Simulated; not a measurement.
# Ca2Al4Rh4, PBE: a self-consistent calculation at fixed positions

Program: an electronic-structure code (development build), plane waves with its own PAW datasets. The cell is a known structure type with other elements put in, then strained and with its atoms displaced. It was generated, and needn't be a real material.

## Input

Lengths are in Å, energies in eV and positions fractional. Keys for the starting density, mixing and convergence are left out.

```yaml
crystal:
  lattice:
    - [0.057955, 4.904901, 3.121609]
    - [-0.128311, -4.891946, 3.101084]
    - [5.426695, 0.100424, -3.175321]
  atoms:
    - { symbol: Ca, position: [0.985139, 0.003897, 0.989867] }
    - { symbol: Ca, position: [0.720983, 0.223405, 0.500403] }
    - { symbol: Al, position: [0.318149, 0.672084, 0.003264] }
    - { symbol: Al, position: [0.679587, 0.323112, 0.007188] }
    - { symbol: Al, position: [0.42721, 0.556663, 0.496754] }
    - { symbol: Al, position: [0.06596, 0.929892, 0.505006] }
    - { symbol: Rh, position: [0.358837, 0.360648, 0.73865] }
    - { symbol: Rh, position: [0.6253, 0.62687, 0.261558] }
    - { symbol: Rh, position: [0.397541, 0.895563, 0.767947] }
    - { symbol: Rh, position: [0.127795, 0.631905, 0.240901] }
kpoints:
  mp_grid: { grid: [4, 4, 4], shift: [0.0, 0.0, 0.5] }
magnetization:
  spin_polarized: false
scf:
  occupations: { method: fermi_dirac }
  lower_state_search: "off"
hamiltonian:
  pseudopotentials: { kind: paw }
  xc: pbe
basis:
  ecutwfc: 420
```

## Result

- Free energy: -31396.3917 eV per cell, -3139.6392 eV per atom (its zero depends on the PAW datasets)
- Energy extrapolated to zero smearing: -31396.3388 eV per cell
- Valence electrons: 100
- k-points at the start of the run: 32
- Spin: not polarised

Electrons near each atom are the smooth valence density's integral over a sphere (radii in Å: Ca 1.40, Al 1.40, Rh 1.40). The spheres may overlap, only waves up to 11 Å⁻¹ are summed, and the values aren't ionic charges.

| Atom | Electrons |
|---|---|
| Ca 1 | 8.48 |
| Ca 2 | 8.49 |
| Al 3 | 3.58 |
| Al 4 | 3.79 |
| Al 5 | 3.42 |
| Al 6 | 3.71 |
| Rh 7 | 16.97 |
| Rh 8 | 16.98 |
| Rh 9 | 16.89 |
| Rh 10 | 16.92 |

Long-wave Fourier components of the smooth valence density, as its integral over the cell times exp(-iG·r), in electrons:

| h k l | d, Å | Re | Im |
|---|---|---|---|
| 0 0 1 | 5.387 | 0.37 | 0.36 |
| 1 -1 0 | 4.896 | 0.14 | 0.88 |
| 0 1 -1 | 4.789 | -15.8 | -14.5 |
| 1 0 0 | 4.731 | -15.5 | -12.7 |
| 1 0 -1 | 4.726 | -10.9 | 12.4 |
| 0 1 0 | 4.639 | -9.79 | 11.7 |
| 1 -1 1 | 3.695 | 5.76 | 1.41 |
| 1 -1 -1 | 3.555 | 6.84 | 0.37 |
| 1 1 -1 | 3.111 | 0.48 | 3.12 |
| 0 1 -2 | 3.020 | 22.2 | -22.5 |
| 1 0 1 | 2.968 | 21.1 | -20.4 |
| 1 0 -2 | 2.965 | 20.9 | 22.4 |
| 0 1 1 | 2.908 | 22.6 | 22.5 |
| 1 -2 1 | 2.818 | -6.33 | -6.01 |

This state isn't known to be the ground state.
